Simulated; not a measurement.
# Pt3S4Cs2, a composed functional: a self-consistent calculation at fixed positions

Program: an electronic-structure code (development build), plane waves with its own PAW datasets. The cell matches entry 1537353 of the Crystallography Open Database, at 1.006 times its volume per atom.

## Input

Lengths are in Å, energies in eV and positions fractional. Keys for the starting density, mixing and convergence are left out.

```yaml
crystal:
  lattice:
    - [-5.440023, 0.0, 3.200897]
    - [5.440023, 0.0, 3.200897]
    - [0.0, 6.812552, 3.200897]
  atoms:
    - { symbol: Pt, position: [0.0, 0.0, 0.0] }
    - { symbol: S, position: [0.719, 0.049, 0.232] }
    - { symbol: S, position: [0.281, 0.951, 0.768] }
    - { symbol: S, position: [0.951, 0.281, 0.768] }
    - { symbol: S, position: [0.049, 0.719, 0.232] }
    - { symbol: Pt, position: [0.0, 0.5, 0.0] }
    - { symbol: Pt, position: [0.5, 0.0, 0.0] }
    - { symbol: Cs, position: [0.658, 0.658, 0.684] }
    - { symbol: Cs, position: [0.342, 0.342, 0.316] }
kpoints:
  mp_grid: { grid: [2, 2, 2], shift: [0, 0, 0] }
magnetization:
  spin_polarized: false
scf:
  occupations: { method: fermi_dirac }
hamiltonian:
  pseudopotentials: { kind: paw }
  xc:
    exchange: pbe
    correlation: pbe
    exx: { coeff: 0.253, omega: 0.262 }
basis:
  ecutwfc: 420
```

## Result

The hybrid ran on the mesh above. Its free energy and density were then corrected to a 4×4×3 mesh, by adding the change that a PBE run showed between the two meshes.

- Free energy: -52544.8260 eV per cell, -5838.3140 eV per atom (its zero depends on the PAW datasets)
- Valence electrons: 96
- k-points at the start of the run: 5
- Spin: not polarised

Electrons near each atom are the smooth valence density's integral over a sphere (radii in Å: Pt 1.40, S 1.32, Cs 1.40). The spheres may overlap, only waves up to 11 Å⁻¹ are summed, and the values aren't ionic charges.

| Atom | Electrons |
|---|---|
| Pt 1 | 17.12 |
| S 2 | 5.42 |
| S 3 | 5.42 |
| S 4 | 5.42 |
| S 5 | 5.42 |
| Pt 6 | 17.03 |
| Pt 7 | 17.03 |
| Cs 8 | 6.70 |
| Cs 9 | 6.70 |

Long-wave Fourier components of the smooth valence density, as its integral over the cell times exp(-iG·r), in electrons:

| h k l | d, Å | Re | Im |
|---|---|---|---|
| 0 0 1 | 6.813 | 45.3 | 0.00 |
| 1 -1 0 | 5.440 | -12.0 | 0.00 |
| 0 1 0 | 5.114 | 15.4 | 0.00 |
| 0 1 1 | 5.114 | 15.4 | 0.00 |
| 1 0 0 | 5.114 | 15.4 | 0.00 |
| 1 0 1 | 5.114 | 15.4 | 0.00 |
| 1 -1 1 | 4.251 | -18.5 | 0.00 |
| 1 -1 -1 | 4.251 | -18.5 | 0.00 |
| 0 1 2 | 3.506 | 16.1 | 0.00 |
| 0 1 -1 | 3.506 | 16.1 | 0.00 |
| 1 0 2 | 3.506 | 16.1 | 0.00 |
| 1 0 -1 | 3.506 | 16.1 | 0.00 |
| 0 0 2 | 3.406 | 18.9 | 0.00 |
| 1 1 1 | 3.201 | 6.64 | 0.00 |

This state isn't known to be the ground state.
